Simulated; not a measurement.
# Mn4H4, r2SCAN: a self-consistent calculation at fixed positions

Program: an electronic-structure code (development build), plane waves with its own PAW datasets. The cell is a known structure type with other elements put in, at an estimated volume. It was generated, and needn't be a real material.

## Input

Lengths are in Å, energies in eV and positions fractional. Keys for the starting density, mixing and convergence are left out.

```yaml
crystal:
  lattice:
    - [4.552328, 0.0, 0.0]
    - [0.0, 2.828325, 0.0]
    - [0.0, 0.0, 5.056025]
  atoms:
    - { symbol: Mn, position: [0.015, 0.25, 0.2] }
    - { symbol: Mn, position: [0.485, 0.75, 0.7] }
    - { symbol: Mn, position: [0.515, 0.25, 0.3] }
    - { symbol: Mn, position: [0.985, 0.75, 0.8] }
    - { symbol: H, position: [0.2, 0.25, 0.57] }
    - { symbol: H, position: [0.3, 0.75, 0.07] }
    - { symbol: H, position: [0.7, 0.25, 0.93] }
    - { symbol: H, position: [0.8, 0.75, 0.43] }
kpoints:
  mp_grid: { grid: [4, 6, 4], shift: [0.5, 0.5, 0.5] }
magnetization:
  spin_polarized: false
scf:
  occupations: { method: fermi_dirac }
  lower_state_search: "off"
hamiltonian:
  pseudopotentials: { kind: paw }
  xc: r2scan
basis:
  ecutwfc: 500
```

## Result

- Free energy: -15673.4387 eV per cell, -1959.1798 eV per atom (its zero depends on the PAW datasets)
- Energy extrapolated to zero smearing: -15673.2844 eV per cell
- Valence electrons: 64
- k-points at the start of the run: 12
- Spin: not polarised

Electrons near each atom are the smooth valence density's integral over a sphere (radii in Å: Mn 1.40, H 0.66). The spheres may overlap, only waves up to 11 Å⁻¹ are summed, and the values aren't ionic charges.

| Atom | Electrons |
|---|---|
| Mn 1 | 14.79 |
| Mn 2 | 14.79 |
| Mn 3 | 14.79 |
| Mn 4 | 14.79 |
| H 5 | 0.64 |
| H 6 | 0.64 |
| H 7 | 0.64 |
| H 8 | 0.64 |

Long-wave Fourier components of the smooth valence density, as the integral over the cell of the density times exp(-iG·r), in electrons:

| h k l | d, Å | Re | Im |
|---|---|---|---|
| 1 0 1 | 3.383 | 13.1 | 0.00 |
| 1 0 -1 | 3.383 | 13.1 | 0.00 |
| 0 0 2 | 2.528 | -28.5 | 0.00 |
| 0 1 1 | 2.468 | -33.6 | 0.00 |
| 0 1 -1 | 2.468 | 33.6 | 0.00 |
| 2 0 0 | 2.276 | 31.6 | 0.00 |
| 1 0 2 | 2.210 | -3.17 | 0.00 |
| 1 0 -2 | 2.210 | 3.17 | 0.00 |
| 1 1 1 | 2.170 | 0.61 | 0.00 |
| 1 1 -1 | 2.170 | 0.61 | 0.00 |
| 1 -1 1 | 2.170 | -0.61 | 0.00 |
| 1 -1 -1 | 2.170 | -0.61 | 0.00 |
| 2 0 1 | 2.075 | -5.05 | 0.00 |
| 2 0 -1 | 2.075 | 5.05 | 0.00 |

This state isn't known to be the ground state. Spin polarisation was switched off, and a magnetic state may lie much lower.
